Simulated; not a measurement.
# Ba2Zn2As2F2, PBE: a self-consistent calculation at fixed positions

Program: an electronic-structure code (development build), plane waves with its own PAW datasets. The cell is a known structure type with other elements put in, at an estimated volume. It was generated, and needn't be a real material.

## Input

Lengths are in Å, energies in eV and positions fractional. Keys for the starting density, mixing and convergence are left out.

```yaml
crystal:
  lattice:
    - [4.167565, 0.0, 0.0]
    - [0.0, 4.167565, 0.0]
    - [0.0, 0.0, 9.482972]
  atoms:
    - { symbol: Ba, position: [0.25, 0.25, 0.33177] }
    - { symbol: Ba, position: [0.75, 0.75, 0.66823] }
    - { symbol: Zn, position: [0.25, 0.75, 0.0] }
    - { symbol: Zn, position: [0.75, 0.25, 0.0] }
    - { symbol: As, position: [0.75, 0.75, 0.1491] }
    - { symbol: As, position: [0.25, 0.25, 0.8509] }
    - { symbol: F, position: [0.25, 0.75, 0.5] }
    - { symbol: F, position: [0.75, 0.25, 0.5] }
kpoints:
  mp_grid: { grid: [4, 4, 2], shift: [0.0, 0.0, 0.5] }
magnetization:
  spin_polarized: false
scf:
  occupations: { method: fermi_dirac }
  lower_state_search: "off"
hamiltonian:
  pseudopotentials: { kind: paw }
  xc: pbe
basis:
  ecutwfc: 420
```

## Result

- Free energy: -29875.5329 eV per cell, -3734.4416 eV per atom (its zero depends on the PAW datasets)
- Energy extrapolated to zero smearing: -29875.5218 eV per cell
- Valence electrons: 88
- k-points at the start of the run: 6
- Spin: not polarised

Electrons near each atom are the smooth valence density's integral over a sphere (radii in Å: Ba 1.40, Zn 1.40, As 1.40, F 0.96). The spheres may overlap, only waves up to 11 Å⁻¹ are summed, and the values aren't ionic charges.

| Atom | Electrons |
|---|---|
| Ba 1 | 7.38 |
| Ba 2 | 7.38 |
| Zn 3 | 11.41 |
| Zn 4 | 11.41 |
| As 5 | 14.31 |
| As 6 | 14.31 |
| F 7 | 6.71 |
| F 8 | 6.71 |

Long-wave Fourier components of the smooth valence density, as its integral over the cell times exp(-iG·r), in electrons:

| h k l | d, Å | Re | Im |
|---|---|---|---|
| 0 0 1 | 9.483 | 17.6 | 0.00 |
| 0 0 2 | 4.742 | 19.2 | 0.00 |
| 0 1 1 | 3.815 | 10.2 | 0.00 |
| 0 1 -1 | 3.815 | -10.2 | 0.00 |
| 1 0 1 | 3.815 | 10.2 | 0.00 |
| 1 0 -1 | 3.815 | -10.2 | 0.00 |
| 0 0 3 | 3.161 | -6.32 | 0.00 |
| 0 1 2 | 3.130 | 26.2 | 0.00 |
| 0 1 -2 | 3.130 | -26.2 | 0.00 |
| 1 0 2 | 3.130 | 26.2 | 0.00 |
| 1 0 -2 | 3.130 | -26.2 | 0.00 |
| 1 1 0 | 2.947 | 0.99 | 0.00 |
| 1 -1 0 | 2.947 | -0.99 | 0.00 |
| 1 1 1 | 2.814 | -2.87 | 0.00 |

This state isn't known to be the ground state.
